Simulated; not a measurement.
# PtGeHf, r2SCAN: a self-consistent calculation at fixed positions

Program: an electronic-structure code (development build), plane waves with its own PAW datasets. The cell is a known structure type with other elements put in, then strained and with its atoms displaced. It was generated, and needn't be a real material.

## Input

Lengths are in Å, energies in eV and positions fractional. Keys for the starting density, mixing and convergence are left out.

```yaml
crystal:
  lattice:
    - [-0.005588, 2.954949, 2.95364]
    - [2.936546, -0.007564, 2.955616]
    - [2.922187, 2.942566, 0.006795]
  atoms:
    - { symbol: Pt, position: [0.509613, 0.497417, 0.483327] }
    - { symbol: Ge, position: [0.009399, 0.97292, 0.966064] }
    - { symbol: Hf, position: [0.263632, 0.265893, 0.2252] }
kpoints:
  mp_grid: { grid: [5, 5, 5], shift: [0.0, 0.0, 0.0] }
magnetization:
  spin_polarized: false
scf:
  occupations: { method: tetrahedron }
  lower_state_search: "off"
hamiltonian:
  pseudopotentials: { kind: paw }
  xc: r2scan
basis:
  ecutwfc: 500
```

## Result

- Free energy: -32572.8453 eV per cell, -10857.6151 eV per atom (its zero depends on the PAW datasets)
- Valence electrons: 58
- k-points at the start of the run: 63
- Spin: not polarised

Electrons near each atom are the smooth valence density's integral over a sphere (radii in Å: Pt 1.40, Ge 1.40, Hf 1.40). The spheres may overlap, only waves up to 11 Å⁻¹ are summed, and the values aren't ionic charges.

| Atom | Electrons |
|---|---|
| Pt 1 | 17.41 |
| Ge 2 | 13.42 |
| Hf 3 | 24.72 |

Long-wave Fourier components of the smooth valence density, as the integral over the cell of the density times exp(-iG·r), in electrons:

| h k l | d, Å | Re | Im |
|---|---|---|---|
| 0 1 0 | 3.410 | -3.78 | -17.2 |
| 1 0 0 | 3.407 | -3.33 | -18.6 |
| 1 1 1 | 3.398 | -1.65 | 21.3 |
| 0 0 1 | 3.388 | 1.04 | -17.6 |
| 1 0 1 | 2.953 | 2.97 | 0.74 |
| 1 1 0 | 2.951 | 3.28 | 3.81 |
| 0 1 1 | 2.932 | 2.29 | 3.92 |
| 2 1 1 | 2.089 | 26.9 | 0.53 |
| 1 -1 0 | 2.088 | 26.9 | -2.06 |
| 0 1 -1 | 2.086 | 26.6 | -4.14 |
| 1 2 1 | 2.083 | 26.1 | 2.48 |
| 1 0 -1 | 2.077 | 26.3 | -6.17 |
| 1 1 2 | 2.074 | 25.7 | 6.57 |
| 2 0 1 | 1.783 | 1.65 | 11.1 |

This state isn't known to be the ground state.
